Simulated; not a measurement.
# TiRb2Cl6, PBE: a self-consistent calculation at fixed positions

Program: an electronic-structure code (development build), plane waves with its own PAW datasets. The cell is a slab in vacuum. It was generated, and needn't be a real material.

## Input

Lengths are in Å, energies in eV and positions fractional. Keys for the starting density, mixing and convergence are left out.

```yaml
crystal:
  lattice:
    - [7.260556, 0.0, 0.0]
    - [-3.498847, 6.341947, 0.0]
    - [0.0, 0.0, 17.99090158]
  atoms:
    - { symbol: Ti, position: [0.812085, 0.142105, 0.49919772] }
    - { symbol: Rb, position: [0.491182, 0.505618, 0.57012229] }
    - { symbol: Rb, position: [0.153595, 0.804324, 0.42376679] }
    - { symbol: Cl, position: [0.947565, 0.998199, 0.5816769] }
    - { symbol: Cl, position: [0.104506, 0.314896, 0.42213932] }
    - { symbol: Cl, position: [0.648674, 0.284547, 0.43107087] }
    - { symbol: Cl, position: [0.510954, 0.014189, 0.57435851] }
    - { symbol: Cl, position: [0.951549, 0.447876, 0.57759628] }
    - { symbol: Cl, position: [0.658285, 0.858631, 0.4183231] }
kpoints:
  mp_grid: { grid: [3, 3, 1], shift: [0.0, 0.5, 0.0] }
magnetization:
  spin_polarized: false
scf:
  occupations: { method: fermi_dirac }
hamiltonian:
  pseudopotentials: { kind: paw }
  xc: pbe
basis:
  ecutwfc: 420
```

## Result

- Free energy: -15527.1620 eV per cell, -1725.2402 eV per atom (its zero depends on the PAW datasets)
- Energy extrapolated to zero smearing: -15527.1619 eV per cell
- Valence electrons: 72
- k-points at the start of the run: 5
- Spin: not polarised

Electrons near each atom are the smooth valence density's integral over a sphere (radii in Å: Ti 1.40, Rb 1.40, Cl 1.28). The spheres may overlap, only waves up to 11 Å⁻¹ are summed, and the values aren't ionic charges.

| Atom | Electrons |
|---|---|
| Ti 1 | 11.17 |
| Rb 2 | 7.43 |
| Rb 3 | 7.42 |
| Cl 4 | 6.23 |
| Cl 5 | 6.23 |
| Cl 6 | 6.26 |
| Cl 7 | 6.23 |
| Cl 8 | 6.22 |
| Cl 9 | 6.24 |

Long-wave Fourier components of the smooth valence density, as its integral over the cell times exp(-iG·r), in electrons:

| h k l | d, Å | Re | Im |
|---|---|---|---|
| 0 0 1 | 17.991 | -63.9 | -0.12 |
| 0 0 2 | 8.995 | 43.0 | 0.18 |
| 1 0 0 | 6.357 | 4.23 | 13.8 |
| 0 1 0 | 6.342 | 8.18 | -10.3 |
| 1 -1 0 | 6.245 | -9.11 | 12.9 |
| 0 0 3 | 5.997 | -17.1 | -0.16 |
| 1 0 1 | 5.994 | -5.41 | -14.2 |
| 1 0 -1 | 5.994 | -2.20 | -11.9 |
| 0 1 1 | 5.981 | -6.42 | 8.76 |
| 0 1 -1 | 5.981 | -8.78 | 11.3 |
| 1 -1 1 | 5.899 | 8.47 | -9.85 |
| 1 -1 -1 | 5.899 | 8.66 | -14.0 |
| 1 0 2 | 5.192 | 5.42 | 13.2 |
| 1 0 -2 | 5.192 | 0.13 | 8.98 |

This state isn't known to be the ground state.
